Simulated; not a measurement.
# LiZnP, r2SCAN: a self-consistent calculation at fixed positions

Program: an electronic-structure code (development build), plane waves with its own PAW datasets. The cell is strained, with displaced atoms. It was generated, and needn't be a real material.

## Input

Lengths are in Å, energies in eV and positions fractional. Keys for the starting density, mixing and convergence are left out.

```yaml
crystal:
  lattice:
    - [-0.015632, 2.793584, 2.906938]
    - [2.88896, -0.043202, 2.934508]
    - [2.779318, 2.711513, 0.066439]
  atoms:
    - { symbol: Li, position: [0.75162, 0.743906, 0.744067] }
    - { symbol: Zn, position: [0.249445, 0.241775, 0.243519] }
    - { symbol: P, position: [0.986639, 0.017494, 0.994207] }
kpoints:
  mp_grid: { grid: [5, 5, 6], shift: [0.0, 0.0, 0.5] }
magnetization:
  spin_polarized: false
scf:
  occupations: { method: methfessel_paxton, width: 0.0138 }
  lower_state_search: "off"
hamiltonian:
  pseudopotentials: { kind: paw }
  xc: r2scan
basis:
  ecutwfc: 500
```

## Result

- Free energy: -4291.8627 eV per cell, -1430.6209 eV per atom (its zero depends on the PAW datasets)
- Energy extrapolated to zero smearing: -4291.8627 eV per cell
- Valence electrons: 20
- k-points at the start of the run: 75
- Spin: not polarised

Electrons near each atom are the smooth valence density's integral over a sphere (radii in Å: Li 1.40, Zn 1.40, P 1.39). The spheres may overlap, only waves up to 11 Å⁻¹ are summed, and the values aren't ionic charges.

| Atom | Electrons |
|---|---|
| Li 1 | 3.03 |
| Zn 2 | 11.40 |
| P 3 | 4.73 |

Long-wave Fourier components of the smooth valence density, as the integral over the cell of the density times exp(-iG·r), in electrons:

| h k l | d, Å | Re | Im |
|---|---|---|---|
| 0 1 0 | 3.340 | 2.65 | -7.19 |
| 1 0 0 | 3.300 | 2.29 | -6.71 |
| 1 1 1 | 3.271 | 1.49 | 6.85 |
| 0 0 1 | 3.172 | 2.33 | -6.69 |
| 1 1 0 | 2.886 | -8.37 | -0.56 |
| 0 1 1 | 2.839 | -8.32 | -1.02 |
| 1 0 1 | 2.772 | -8.34 | -0.22 |
| 1 2 1 | 2.058 | 8.33 | 1.10 |
| 1 -1 0 | 2.029 | 8.27 | -0.34 |
| 2 1 1 | 2.014 | 8.17 | 0.75 |
| 1 0 -1 | 1.991 | 8.10 | -0.29 |
| 0 1 -1 | 1.984 | 8.07 | 0.05 |
| 1 1 2 | 1.940 | 7.80 | 1.01 |
| 1 2 0 | 1.747 | -0.60 | 4.27 |

This state isn't known to be the ground state.
